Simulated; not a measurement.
# Cu2Na2Te2, PBE with spin-orbit coupling: a self-consistent calculation at fixed positions

Program: an electronic-structure code (development build), plane waves with its own PAW datasets. The cell is strained, with displaced atoms. It was generated, and needn't be a real material.

## Input

Lengths are in Å, energies in eV and positions fractional. Keys for the starting density, mixing and convergence are left out.

```yaml
crystal:
  lattice:
    - [4.461307, -0.010399, -0.050249]
    - [-0.010399, 4.43781, -0.05295]
    - [-0.081568, -0.085953, 7.150147]
  atoms:
    - { symbol: Cu, position: [0.762548, 0.284207, 0.497798], spin: 1, spin_axis: [-0.01141, -0.01202, 0.99986] }
    - { symbol: Cu, position: [0.248852, 0.753094, 0.491802], spin: 1, spin_axis: [-0.01141, -0.01202, 0.99986] }
    - { symbol: Na, position: [0.250958, 0.240509, 0.161051] }
    - { symbol: Na, position: [0.736188, 0.740547, 0.849497] }
    - { symbol: Te, position: [0.260872, 0.274615, 0.721359] }
    - { symbol: Te, position: [0.73596, 0.780729, 0.277508] }
kpoints:
  mp_grid: { grid: [4, 4, 3], shift: [0.5, 0.0, 0.5] }
magnetization:
  noncollinear: true
  spin_orbit: true
scf:
  occupations: { method: methfessel_paxton, width: 0.0537 }
hamiltonian:
  pseudopotentials: { kind: paw_fr }
  xc: pbe
basis:
  ecutwfc: 420
```

## Result

- Free energy: -30192.0354 eV per cell, -5032.0059 eV per atom (its zero depends on the PAW datasets)
- Energy extrapolated to zero smearing: -30192.0354 eV per cell
- Valence electrons: 88
- k-points at the start of the run: 48
- Spin: spinor wavefunctions, with every site's spin moment under 0.01 μB

Electrons near each atom are the smooth valence density's integral over a sphere (radii in Å: Cu 1.40, Na 1.40, Te 1.40). The spheres may overlap, only waves up to 11 Å⁻¹ are summed, and the values aren't ionic charges.

| Atom | Electrons |
|---|---|
| Cu 1 | 18.38 |
| Cu 2 | 18.37 |
| Na 3 | 8.27 |
| Na 4 | 8.23 |
| Te 5 | 14.17 |
| Te 6 | 14.21 |

Long-wave Fourier components of the smooth valence density, as the integral over the cell of the density times exp(-iG·r), in electrons:

| h k l | d, Å | Re | Im |
|---|---|---|---|
| 0 0 1 | 7.147 | -31.8 | -1.49 |
| 1 0 0 | 4.460 | -1.21 | -0.10 |
| 0 1 0 | 4.437 | -2.78 | 0.29 |
| 1 0 -1 | 3.823 | -11.1 | 0.77 |
| 0 1 -1 | 3.811 | -7.51 | 4.69 |
| 1 0 1 | 3.746 | 7.93 | 0.22 |
| 0 1 1 | 3.730 | 13.3 | -4.33 |
| 0 0 2 | 3.574 | 5.45 | 2.26 |
| 1 -1 0 | 3.154 | 3.07 | 0.90 |
| 1 1 0 | 3.138 | -3.58 | -2.66 |
| 1 1 -1 | 2.909 | -31.6 | 3.52 |
| 1 -1 1 | 2.886 | 33.9 | 2.65 |
| 1 -1 -1 | 2.884 | 31.5 | 0.62 |
| 1 1 1 | 2.839 | -32.5 | 2.60 |

This state isn't known to be the ground state.
